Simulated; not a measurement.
# K2CuClO2, a composed functional: a self-consistent calculation at fixed positions

Program: an electronic-structure code (development build), plane waves with its own PAW datasets. The cell is a known structure type with other elements put in, at an estimated volume. It was generated, and needn't be a real material.

## Input

Lengths are in Å, energies in eV and positions fractional. Keys for the starting density, mixing and convergence are left out.

```yaml
crystal:
  lattice:
    - [2.13921078, 3.70521979, 0.0]
    - [-2.13921078, 3.70521979, 0.0]
    - [0.0, -2.47014653, 9.55554044]
  atoms:
    - { symbol: K, position: [0.255, 0.255, 0.765], spin: 0.0 }
    - { symbol: K, position: [0.745, 0.745, 0.235], spin: 0.0 }
    - { symbol: Cu, position: [0.5, 0.5, 0.5], spin: 1.0 }
    - { symbol: Cl, position: [0.0, 0.0, 0.0], spin: 0.0 }
    - { symbol: O, position: [0.437, 0.437, 0.311], spin: 0.0 }
    - { symbol: O, position: [0.563, 0.563, 0.689], spin: 0.0 }
kpoints:
  mp_grid: { grid: [5, 5, 2], shift: [0, 0, 0] }
magnetization:
  spin_polarized: true
scf:
  occupations: { method: cold, width: 0.0228 }
hamiltonian:
  pseudopotentials: { kind: paw }
  xc:
    exchange: pbe
    correlation: pbe
    exx: { coeff: 0.438, omega: 0.303 }
basis:
  ecutwfc: 420
```

## Result

- Free energy: -11916.6522 eV per cell, -1986.1087 eV per atom (its zero depends on the PAW datasets)
- Energy extrapolated to zero smearing: -11916.6522 eV per cell
- Valence electrons: 56
- k-points at the start of the run: 18
- Spin: collinear
- Total spin moment of the cell: about 2.0 μB

Electrons near each atom are the smooth valence density's integral over a sphere (radii in Å: K 1.40, Cu 1.40, Cl 1.28, O 0.95). The spheres may overlap, only waves up to 11 Å⁻¹ are summed, and the values aren't ionic charges. The spin moments are the program's own, from other spheres that don't overlap.

| Atom | Electrons | Spin moment, μB |
|---|---|---|
| K 1 | 7.86 | 0.01 |
| K 2 | 7.86 | 0.01 |
| Cu 3 | 19.15 | 0.25 |
| Cl 4 | 6.22 | 0.01 |
| O 5 | 5.47 | 0.72 |
| O 6 | 5.47 | 0.72 |

Long-wave Fourier components of the smooth valence density, as its integral over the cell times exp(-iG·r), in electrons:

| h k l | d, Å | Re | Im |
|---|---|---|---|
| 0 0 1 | 9.556 | -14.3 | 0.00 |
| 0 0 2 | 4.778 | 1.17 | 0.00 |
| 0 1 0 | 3.675 | -20.8 | 0.07 |
| 1 0 0 | 3.675 | -20.8 | -0.07 |
| 1 1 -1 | 3.675 | -20.8 | 0.00 |
| 0 1 -1 | 3.587 | 15.4 | 0.09 |
| 1 0 -1 | 3.587 | 15.4 | -0.09 |
| 1 1 0 | 3.587 | 15.4 | 0.00 |
| 0 1 1 | 3.291 | 29.9 | -0.15 |
| 1 0 1 | 3.291 | 29.9 | 0.15 |
| 1 1 -2 | 3.291 | 29.9 | 0.00 |
| 0 0 3 | 3.185 | -5.60 | 0.00 |
| 0 1 -2 | 3.112 | -9.02 | -0.16 |
| 1 0 -2 | 3.112 | -9.02 | 0.16 |

This state isn't known to be the ground state.
